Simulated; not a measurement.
# MnCo2S2Sn2, PBE: a self-consistent calculation at fixed positions

Program: an electronic-structure code (development build), plane waves with its own PAW datasets. The cell is a crystal's, with a point defect. It was generated, and needn't be a real material.

## Input

Lengths are in Å, energies in eV and positions fractional. Keys for the starting density, mixing and convergence are left out.

```yaml
crystal:
  lattice:
    - [2.785339, 4.570495, 0.080336]
    - [-2.609112, 4.468751, 0.050474]
    - [-0.034352, -2.951393, 4.312586]
  atoms:
    - { symbol: Mn, position: [0.002404, 0.982507, 0.52146], spin: 4.5 }
    - { symbol: Co, position: [0.509741, 0.962717, 0.474987], spin: 3.0 }
    - { symbol: Co, position: [0.038873, 0.53966, 0.558275], spin: 3.0 }
    - { symbol: S, position: [0.294589, 0.269595, 0.838945], spin: 0.0 }
    - { symbol: S, position: [0.714625, 0.714921, 0.154117], spin: 0.0 }
    - { symbol: Sn, position: [0.479265, 0.485134, 0.498056], spin: 0.0 }
    - { symbol: Sn, position: [0.977896, 0.982238, 0.981988], spin: 0.0 }
kpoints:
  mp_grid: { grid: [4, 4, 4], shift: [0.0, 0.0, 0.0] }
magnetization:
  spin_polarized: true
scf:
  occupations: { method: fermi_dirac }
hamiltonian:
  pseudopotentials: { kind: paw }
  xc: pbe
total_charge: 2
basis:
  ecutwfc: 420
```

## Result

- Free energy: -28033.2290 eV per cell, -4004.7470 eV per atom (its zero depends on the PAW datasets)
- Energy extrapolated to zero smearing: -28033.1622 eV per cell
- Valence electrons: 87
- k-points at the start of the run: 36
- Spin: collinear
- Total spin moment of the cell: about 3.1 μB

Electrons near each atom are the smooth valence density's integral over a sphere (radii in Å: Mn 1.40, Co 1.39, S 1.32, Sn 1.40). The spheres may overlap, only waves up to 11 Å⁻¹ are summed, and the values aren't ionic charges. The spin moments are the program's own, from other spheres that don't overlap.

| Atom | Electrons | Spin moment, μB |
|---|---|---|
| Mn 1 | 14.99 | 2.13 |
| Co 2 | 17.19 | 0.33 |
| Co 3 | 17.33 | 0.51 |
| S 4 | 5.54 | -0.01 |
| S 5 | 5.58 | 0.01 |
| Sn 6 | 12.21 | -0.02 |
| Sn 7 | 12.21 | -0.02 |

Long-wave Fourier components of the smooth valence density, as its integral over the cell times exp(-iG·r), in electrons:

| h k l | d, Å | Re | Im |
|---|---|---|---|
| 1 0 0 | 4.464 | 10.0 | -2.72 |
| 0 0 1 | 4.355 | -35.9 | 5.78 |
| 0 1 0 | 4.307 | 10.9 | 8.48 |
| 1 1 -1 | 4.231 | 15.7 | -5.18 |
| 1 0 -1 | 3.777 | 0.68 | -4.46 |
| 1 1 0 | 3.765 | -1.97 | 9.76 |
| 0 1 -1 | 3.726 | 1.36 | -1.71 |
| 1 0 1 | 2.714 | 9.89 | 12.4 |
| 1 -1 0 | 2.696 | 5.21 | 2.34 |
| 2 1 -1 | 2.672 | 7.76 | -1.52 |
| 0 1 1 | 2.661 | 6.39 | -8.53 |
| 1 1 -2 | 2.611 | 2.97 | 3.80 |
| 1 2 -1 | 2.587 | 9.02 | 8.06 |
| 2 1 0 | 2.309 | 12.9 | 9.29 |

This state isn't known to be the ground state.
